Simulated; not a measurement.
# Zn2Ag2F6, PBE: a self-consistent calculation at fixed positions

Program: an electronic-structure code (development build), plane waves with its own PAW datasets. The cell is strained, with displaced atoms. It was generated, and needn't be a real material.

## Input

Lengths are in Å, energies in eV and positions fractional. Keys for the starting density, mixing and convergence are left out.

```yaml
crystal:
  lattice:
    - [3.956989, -0.042345, -3.96978]
    - [-0.035693, 4.001255, 0.006652]
    - [3.813589, -0.029041, 3.82638]
  atoms:
    - { symbol: Zn, position: [0.989861, 0.435063, 0.521148] }
    - { symbol: Zn, position: [0.510775, 0.441811, 0.014619] }
    - { symbol: Ag, position: [0.01519, 0.001334, 0.997571] }
    - { symbol: Ag, position: [0.447905, 0.008459, 0.518586] }
    - { symbol: F, position: [0.249649, 0.505819, 0.272093] }
    - { symbol: F, position: [0.72535, 0.558103, 0.744905] }
    - { symbol: F, position: [0.181596, 0.565462, 0.742692] }
    - { symbol: F, position: [0.729662, 0.476889, 0.255947] }
    - { symbol: F, position: [0.00585, 0.991285, 0.496847] }
    - { symbol: F, position: [0.508075, 0.97882, 0.035292] }
kpoints:
  mp_grid: { grid: [3, 5, 4], shift: [0.0, 0.5, 0.0] }
magnetization:
  spin_polarized: false
scf:
  occupations: { method: fermi_dirac }
  lower_state_search: "off"
hamiltonian:
  pseudopotentials: { kind: paw }
  xc: pbe
basis:
  ecutwfc: 420
```

## Result

- Free energy: -26667.8401 eV per cell, -2666.7840 eV per atom (its zero depends on the PAW datasets)
- Energy extrapolated to zero smearing: -26667.8400 eV per cell
- Valence electrons: 104
- k-points at the start of the run: 31
- Spin: not polarised

Electrons near each atom are the smooth valence density's integral over a sphere (radii in Å: Zn 1.40, Ag 1.40, F 0.96). The spheres may overlap, only waves up to 11 Å⁻¹ are summed, and the values aren't ionic charges.

| Atom | Electrons |
|---|---|
| Zn 1 | 12.87 |
| Zn 2 | 12.14 |
| Ag 3 | 17.73 |
| Ag 4 | 17.74 |
| F 5 | 6.72 |
| F 6 | 6.72 |
| F 7 | 6.81 |
| F 8 | 6.77 |
| F 9 | 6.76 |
| F 10 | 6.73 |

Long-wave Fourier components of the smooth valence density, as its integral over the cell times exp(-iG·r), in electrons:

| h k l | d, Å | Re | Im |
|---|---|---|---|
| 1 0 0 | 5.605 | 1.72 | -4.98 |
| 0 0 1 | 5.402 | -1.69 | 1.05 |
| 0 1 0 | 4.001 | 0.74 | -2.94 |
| 1 0 -1 | 3.896 | -2.43 | 0.25 |
| 1 0 1 | 3.883 | -2.17 | 8.81 |
| 1 -1 0 | 3.280 | -1.05 | -7.51 |
| 1 1 0 | 3.233 | 1.42 | -6.45 |
| 0 1 -1 | 3.231 | 5.65 | 0.35 |
| 0 1 1 | 3.199 | -3.30 | 2.00 |
| 1 -1 1 | 2.812 | 28.9 | -4.63 |
| 2 0 0 | 2.802 | 29.1 | -2.91 |
| 1 -1 -1 | 2.795 | 26.7 | 0.94 |
| 1 1 -1 | 2.787 | 26.7 | 11.4 |
| 1 1 1 | 2.762 | 28.7 | 2.27 |

This state isn't known to be the ground state.
